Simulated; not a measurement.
# In2Li2, PBEsol: a self-consistent calculation at fixed positions

Program: an electronic-structure code (development build), plane waves with its own PAW datasets. The cell is a known structure type with other elements put in, then strained and with its atoms displaced. It was generated, and needn't be a real material.

## Input

Lengths are in Å, energies in eV and positions fractional. Keys for the starting density, mixing and convergence are left out.

```yaml
crystal:
  lattice:
    - [0.056714, 3.446844, 3.342885]
    - [3.345391, -0.003323, 3.402922]
    - [3.382743, 3.544233, -0.040676]
  atoms:
    - { symbol: In, position: [0.036248, 0.053262, 0.93462] }
    - { symbol: In, position: [0.228375, 0.20843, 0.231791] }
    - { symbol: Li, position: [0.554614, 0.507532, 0.494984] }
    - { symbol: Li, position: [0.784744, 0.769724, 0.708344] }
kpoints:
  mp_grid: { grid: [5, 5, 5], shift: [0.5, 0.5, 0.0] }
magnetization:
  spin_polarized: false
scf:
  occupations: { method: fermi_dirac }
  lower_state_search: "off"
hamiltonian:
  pseudopotentials: { kind: paw }
  xc: pbesol
basis:
  ecutwfc: 420
```

## Result

- Free energy: -11457.4827 eV per cell, -2864.3707 eV per atom (its zero depends on the PAW datasets)
- Energy extrapolated to zero smearing: -11457.4709 eV per cell
- Valence electrons: 32
- k-points at the start of the run: 63
- Spin: not polarised

Electrons near each atom are the smooth valence density's integral over a sphere (radii in Å: In 1.40, Li 1.40). The spheres may overlap, only waves up to 11 Å⁻¹ are summed, and the values aren't ionic charges.

| Atom | Electrons |
|---|---|
| In 1 | 11.58 |
| In 2 | 11.60 |
| Li 3 | 2.65 |
| Li 4 | 2.62 |

Long-wave Fourier components of the smooth valence density, as its integral over the cell times exp(-iG·r), in electrons:

| h k l | d, Å | Re | Im |
|---|---|---|---|
| 0 0 1 | 3.999 | 6.96 | -3.56 |
| 0 1 0 | 3.942 | 9.29 | -9.79 |
| 1 1 1 | 3.939 | 2.47 | 5.34 |
| 1 0 0 | 3.852 | 8.62 | -8.35 |
| 1 0 1 | 3.495 | 0.02 | -1.27 |
| 1 1 0 | 3.392 | -0.66 | -7.78 |
| 0 1 1 | 3.335 | 0.57 | -2.68 |
| 0 1 -1 | 2.471 | 13.8 | -4.02 |
| 1 1 2 | 2.447 | 14.0 | 4.86 |
| 2 1 1 | 2.399 | 13.0 | -0.15 |
| 1 2 1 | 2.386 | 12.5 | 0.39 |
| 1 -1 0 | 2.380 | 14.9 | -0.72 |
| 1 0 -1 | 2.370 | 13.5 | -4.70 |
| 1 0 2 | 2.125 | 1.39 | 6.57 |

This state isn't known to be the ground state.
